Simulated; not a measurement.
# Pd2Se2, r2SCAN with spin-orbit coupling: a self-consistent calculation at fixed positions

Program: an electronic-structure code (development build), plane waves with its own PAW datasets. The cell is a known structure type with other elements put in, at an estimated volume. It was generated, and needn't be a real material.

## Input

Lengths are in Å, energies in eV and positions fractional. Keys for the starting density, mixing and convergence are left out.

```yaml
crystal:
  lattice:
    - [3.955699, 0.0, 0.0]
    - [-1.977849, 3.425741, 0.0]
    - [0.0, 0.0, 6.478522]
  atoms:
    - { symbol: Pd, position: [0.3333, 0.6667, 0.0], spin: 1, spin_axis: [0.0, 0.0, 1.0] }
    - { symbol: Pd, position: [0.6666, 0.3333, 0.5], spin: 1, spin_axis: [0.0, 0.0, 1.0] }
    - { symbol: Se, position: [0.3333, 0.6667, 0.3748] }
    - { symbol: Se, position: [0.6666, 0.3333, 0.8748] }
kpoints:
  mp_grid: { grid: [5, 5, 3], shift: [0.0, 0.0, 0.0] }
magnetization:
  noncollinear: true
  spin_orbit: true
scf:
  occupations: { method: fermi_dirac, width: 0.021 }
hamiltonian:
  pseudopotentials: { kind: paw_fr }
  xc: r2scan
basis:
  ecutwfc: 500
```

## Result

- Free energy: -24907.0104 eV per cell, -6226.7526 eV per atom (its zero depends on the PAW datasets)
- Energy extrapolated to zero smearing: -24907.0054 eV per cell
- Valence electrons: 68
- k-points at the start of the run: 22
- Spin: spinor wavefunctions
- Total spin moment of the cell: about (0.0, 0.0, 0.0) μB

Electrons near each atom are the smooth valence density's integral over a sphere (radii in Å: Pd 1.40, Se 1.40). The spheres may overlap, only waves up to 11 Å⁻¹ are summed, and the values aren't ionic charges. The spin moments are the program's own, under a smooth weight round each atom that overlaps its neighbours', so an atom can show some of a neighbour's spin and they needn't add up to the total.

| Atom | Electrons | Spin moment (x, y, z), μB |
|---|---|---|
| Pd 1 | 17.41 | 0.00, 0.00, 0.01 |
| Pd 2 | 17.41 | 0.00, 0.00, 0.01 |
| Se 3 | 15.23 | 0.00, 0.00, 0.01 |
| Se 4 | 15.23 | 0.00, 0.00, 0.01 |

Long-wave Fourier components of the smooth valence density, as the integral over the cell of the density times exp(-iG·r), in electrons:

| h k l | d, Å | Re | Im |
|---|---|---|---|
| 0 1 0 | 3.426 | -24.4 | 0.00 |
| 1 -1 0 | 3.426 | -24.4 | -0.01 |
| 1 0 0 | 3.426 | -24.4 | -0.01 |
| 0 0 2 | 3.239 | 24.5 | 22.7 |
| 0 1 1 | 3.028 | 13.4 | 6.94 |
| 0 1 -1 | 3.028 | -13.4 | 6.94 |
| 1 0 1 | 3.028 | -13.4 | -6.95 |
| 1 0 -1 | 3.028 | 13.4 | -6.94 |
| 1 -1 1 | 3.028 | 13.4 | 6.95 |
| 1 -1 -1 | 3.028 | -13.4 | 6.94 |
| 0 1 2 | 2.354 | -9.18 | -9.03 |
| 0 1 -2 | 2.354 | -9.18 | 9.03 |
| 1 -1 2 | 2.354 | -9.19 | -9.04 |
| 1 -1 -2 | 2.354 | -9.19 | 9.03 |

This state isn't known to be the ground state.
